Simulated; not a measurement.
# BiLa, PBE: a self-consistent calculation at fixed positions

Program: an electronic-structure code (development build), plane waves with its own PAW datasets. The cell is a known structure type with other elements put in, at an estimated volume. It was generated, and needn't be a real material.

## Input

Lengths are in Å, energies in eV and positions fractional. Keys for the starting density, mixing and convergence are left out.

```yaml
crystal:
  lattice:
    - [4.138402, 0.0, 0.0]
    - [0.0, 4.138402, 0.0]
    - [0.0, 0.0, 4.138402]
  atoms:
    - { symbol: Bi, position: [0.0, 0.0, 0.0] }
    - { symbol: La, position: [0.5, 0.5, 0.5] }
kpoints:
  mp_grid: { grid: [4, 4, 4], shift: [0.5, 0.5, 0.5] }
magnetization:
  spin_polarized: false
scf:
  occupations: { method: fermi_dirac, width: 0.0119 }
  lower_state_search: "off"
hamiltonian:
  pseudopotentials: { kind: paw }
  xc: pbe
basis:
  ecutwfc: 420
```

## Result

- Free energy: -18648.3457 eV per cell, -9324.1729 eV per atom (its zero depends on the PAW datasets)
- Energy extrapolated to zero smearing: -18648.3457 eV per cell
- Valence electrons: 26
- k-points at the start of the run: 4
- Spin: not polarised

Electrons near each atom are the smooth valence density's integral over a sphere (radii in Å: Bi 1.40, La 1.40). The spheres may overlap, only waves up to 11 Å⁻¹ are summed, and the values aren't ionic charges.

| Atom | Electrons |
|---|---|
| Bi 1 | 12.93 |
| La 2 | 8.12 |

Long-wave Fourier components of the smooth valence density, as its integral over the cell times exp(-iG·r), in electrons:

| h k l | d, Å | Re | Im |
|---|---|---|---|
| 0 0 1 | 4.138 | 4.46 | 0.00 |
| 0 1 0 | 4.138 | 4.46 | 0.00 |
| 1 0 0 | 4.138 | 4.46 | 0.00 |
| 0 1 1 | 2.926 | 11.5 | 0.00 |
| 0 1 -1 | 2.926 | 11.5 | 0.00 |
| 1 0 1 | 2.926 | 11.5 | 0.00 |
| 1 0 -1 | 2.926 | 11.5 | 0.00 |
| 1 1 0 | 2.926 | 11.5 | 0.00 |
| 1 -1 0 | 2.926 | 11.5 | 0.00 |
| 1 1 1 | 2.389 | 3.21 | 0.00 |
| 1 1 -1 | 2.389 | 3.21 | 0.00 |
| 1 -1 1 | 2.389 | 3.21 | 0.00 |
| 1 -1 -1 | 2.389 | 3.21 | 0.00 |
| 0 0 2 | 2.069 | 6.15 | 0.00 |

This state isn't known to be the ground state.
